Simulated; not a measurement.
# BrBi2HoO4, PBE: a self-consistent calculation at fixed positions

Program: an electronic-structure code (development build), plane waves with its own PAW datasets. The cell is a known structure type with other elements put in, at an estimated volume. It was generated, and needn't be a real material.

## Input

Lengths are in Å, energies in eV and positions fractional. Keys for the starting density, mixing and convergence are left out.

```yaml
crystal:
  lattice:
    - [3.763323, 0.0, 0.0]
    - [0.0, 3.763323, 0.0]
    - [0.0, 0.0, 9.229918]
  atoms:
    - { symbol: Br, position: [0.0, 0.0, 0.5] }
    - { symbol: Bi, position: [0.5, 0.5, 0.7416] }
    - { symbol: Bi, position: [0.5, 0.5, 0.2584] }
    - { symbol: Ho, position: [0.0, 0.0, 0.0] }
    - { symbol: O, position: [0.5, 0.0, 0.858] }
    - { symbol: O, position: [0.0, 0.5, 0.858] }
    - { symbol: O, position: [0.5, 0.0, 0.142] }
    - { symbol: O, position: [0.0, 0.5, 0.142] }
kpoints:
  mp_grid: { grid: [5, 5, 2], shift: [0.0, 0.0, 0.0] }
magnetization:
  spin_polarized: false
scf:
  occupations: { method: fermi_dirac }
  lower_state_search: "off"
hamiltonian:
  pseudopotentials: { kind: paw }
  xc: pbe
basis:
  ecutwfc: 420
```

## Result

- Free energy: -41166.9102 eV per cell, -5145.8638 eV per atom (its zero depends on the PAW datasets)
- Energy extrapolated to zero smearing: -41166.5943 eV per cell
- Valence electrons: 82
- k-points at the start of the run: 12
- Spin: not polarised

Electrons near each atom are the smooth valence density's integral over a sphere (radii in Å: Br 1.40, Bi 1.40, Ho 1.40, O 0.95). The spheres may overlap, only waves up to 11 Å⁻¹ are summed, and the values aren't ionic charges.

| Atom | Electrons |
|---|---|
| Br 1 | 6.08 |
| Bi 2 | 12.89 |
| Bi 3 | 12.89 |
| Ho 4 | 19.20 |
| O 5 | 5.76 |
| O 6 | 5.76 |
| O 7 | 5.76 |
| O 8 | 5.76 |

Long-wave Fourier components of the smooth valence density, as its integral over the cell times exp(-iG·r), in electrons:

| h k l | d, Å | Re | Im |
|---|---|---|---|
| 0 0 1 | 9.230 | 26.6 | 0.00 |
| 0 0 2 | 4.615 | -4.46 | 0.00 |
| 0 1 0 | 3.763 | 0.44 | 0.00 |
| 1 0 0 | 3.763 | 0.44 | 0.00 |
| 0 1 1 | 3.485 | 12.3 | 0.00 |
| 0 1 -1 | 3.485 | 12.3 | 0.00 |
| 1 0 1 | 3.485 | 12.3 | 0.00 |
| 1 0 -1 | 3.485 | 12.3 | 0.00 |
| 0 0 3 | 3.077 | -3.05 | 0.00 |
| 0 1 2 | 2.917 | 31.2 | 0.00 |
| 0 1 -2 | 2.917 | 31.2 | 0.00 |
| 1 0 2 | 2.917 | 31.2 | 0.00 |
| 1 0 -2 | 2.917 | 31.2 | 0.00 |
| 1 1 0 | 2.661 | 11.7 | 0.00 |

This state isn't known to be the ground state.
